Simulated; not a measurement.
# Nb2S2C, HSE06: a self-consistent calculation at fixed positions

Program: an electronic-structure code (development build), plane waves with its own PAW datasets. The cell matches entry 1532143 of the Crystallography Open Database, at 1.018 times its volume per atom.

## Input

Lengths are in Å, energies in eV and positions fractional. Keys for the starting density, mixing and convergence are left out.

```yaml
crystal:
  lattice:
    - [1.64687, 2.852455, 0.0]
    - [-1.64687, 2.852455, 0.0]
    - [0.0, -1.901636, 8.539507]
  symmetry: { detect: false, time_reversal: true }
  atoms:
    - { symbol: Nb, position: [0.374, 0.374, 0.122], spin: 1.0 }
    - { symbol: Nb, position: [0.626, 0.626, 0.878], spin: 1.0 }
    - { symbol: S, position: [0.23, 0.23, 0.69] }
    - { symbol: S, position: [0.77, 0.77, 0.31] }
    - { symbol: C, position: [0.0, 0.0, 0.0] }
kpoints:
  mp_grid: { grid: [4, 4, 1], shift: [0, 0, 0] }
magnetization:
  spin_polarized: true
scf:
  occupations: { method: fermi_dirac, width: 0.045 }
hamiltonian:
  pseudopotentials: { kind: paw }
  xc: hse06
basis:
  ecutwfc: 420
```

## Result

The hybrid ran on the mesh above. Its free energy and density were then corrected to a 6×6×2 mesh, by adding the change that a PBE run showed between the two meshes.

- Free energy: -11169.1037 eV per cell, -2233.8207 eV per atom (its zero depends on the PAW datasets)
- Valence electrons: 42
- k-points at the start of the run: 10
- Spin: collinear
- Total spin moment of the cell: about 0.1 μB

Electrons near each atom are the smooth valence density's integral over a sphere (radii in Å: Nb 1.40, S 1.32, C 1.06). The spheres may overlap, only waves up to 11 Å⁻¹ are summed, and the values aren't ionic charges. The spin moments are the program's own, from other spheres that don't overlap.

| Atom | Electrons | Spin moment, μB |
|---|---|---|
| Nb 1 | 11.77 | 0.01 |
| Nb 2 | 11.77 | 0.01 |
| S 3 | 5.42 | 0.01 |
| S 4 | 5.42 | 0.01 |
| C 5 | 4.19 | 0.01 |

Long-wave Fourier components of the smooth valence density, as its integral over the cell times exp(-iG·r), in electrons:

| h k l | d, Å | Re | Im |
|---|---|---|---|
| 0 0 1 | 8.540 | 16.7 | 0.00 |
| 0 0 2 | 4.270 | -1.97 | 0.00 |
| 0 0 3 | 2.846 | -1.87 | 0.00 |
| 0 1 0 | 2.835 | -6.02 | 0.00 |
| 1 0 0 | 2.835 | -6.02 | 0.00 |
| 1 1 -1 | 2.835 | -6.02 | 0.00 |
| 0 1 -1 | 2.784 | -2.38 | 0.00 |
| 1 0 -1 | 2.784 | -2.38 | 0.00 |
| 1 1 0 | 2.784 | -2.38 | 0.00 |
| 0 1 1 | 2.606 | -5.77 | 0.00 |
| 1 0 1 | 2.606 | -5.77 | 0.00 |
| 1 1 -2 | 2.606 | -5.77 | 0.00 |
| 0 1 -2 | 2.492 | 11.2 | 0.00 |
| 1 0 -2 | 2.492 | 11.2 | 0.00 |

This state isn't known to be the ground state.
